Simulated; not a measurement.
# Cd2H4O4, PBEsol: a self-consistent calculation at fixed positions

Program: an electronic-structure code (development build), plane waves with its own PAW datasets. The cell is strained, with displaced atoms. It was generated, and needn't be a real material.

## Input

Lengths are in Å, energies in eV and positions fractional. Keys for the starting density, mixing and convergence are left out.

```yaml
crystal:
  lattice:
    - [-0.002594, 0.036991, 3.365856]
    - [5.797025, 0.285264, 0.149518]
    - [3.154654, 5.216858, 1.820085]
  atoms:
    - { symbol: Cd, position: [0.84614, 0.835036, 0.309046] }
    - { symbol: Cd, position: [0.120492, 0.15624, 0.684499] }
    - { symbol: H, position: [0.137548, 0.662392, 0.709873] }
    - { symbol: H, position: [0.879772, 0.346501, 0.312611] }
    - { symbol: H, position: [0.835958, 0.495078, 0.996397] }
    - { symbol: O, position: [0.509495, 0.090066, 0.003614] }
    - { symbol: O, position: [0.182196, 0.58279, 0.563872] }
    - { symbol: O, position: [0.797394, 0.162416, 0.439672] }
    - { symbol: H, position: [0.252047, 0.655748, 0.997766] }
    - { symbol: O, position: [0.949259, 0.663018, 0.001747] }
kpoints:
  mp_grid: { grid: [6, 4, 4], shift: [0.0, 0.5, 0.5] }
magnetization:
  spin_polarized: false
scf:
  occupations: { method: methfessel_paxton, width: 0.0308 }
  lower_state_search: "off"
hamiltonian:
  pseudopotentials: { kind: paw }
  xc: pbesol
basis:
  ecutwfc: 420
```

## Result

- Free energy: -18671.1408 eV per cell, -1867.1141 eV per atom (its zero depends on the PAW datasets)
- Energy extrapolated to zero smearing: -18671.1408 eV per cell
- Valence electrons: 68
- k-points at the start of the run: 48
- Spin: not polarised

Electrons near each atom are the smooth valence density's integral over a sphere (radii in Å: Cd 1.40, H 0.66, O 0.95). The spheres may overlap, only waves up to 11 Å⁻¹ are summed, and the values aren't ionic charges.

| Atom | Electrons |
|---|---|
| Cd 1 | 18.78 |
| Cd 2 | 18.83 |
| H 3 | 0.64 |
| H 4 | 1.26 |
| H 5 | 0.79 |
| O 6 | 5.49 |
| O 7 | 5.66 |
| O 8 | 5.87 |
| H 9 | 0.93 |
| O 10 | 5.87 |

Long-wave Fourier components of the smooth valence density, as its integral over the cell times exp(-iG·r), in electrons:

| h k l | d, Å | Re | Im |
|---|---|---|---|
| 0 1 1 | 5.240 | 18.7 | 1.99 |
| 0 0 1 | 5.036 | -11.2 | -0.29 |
| 0 1 0 | 4.808 | 16.1 | 0.62 |
| 1 0 1 | 3.211 | 13.4 | 3.21 |
| 1 0 0 | 3.171 | 22.0 | 3.77 |
| 0 1 2 | 3.037 | -21.4 | 2.90 |
| 1 1 1 | 2.937 | 12.6 | 3.17 |
| 0 2 1 | 2.888 | 26.9 | 2.52 |
| 1 -1 0 | 2.878 | 13.0 | 1.31 |
| 0 1 -1 | 2.784 | -20.1 | 5.39 |
| 0 2 2 | 2.620 | -8.32 | -16.2 |
| 1 1 2 | 2.617 | -11.5 | 9.07 |
| 1 -1 -1 | 2.534 | -5.29 | -10.8 |
| 0 0 2 | 2.518 | -3.29 | -0.87 |

This state isn't known to be the ground state.
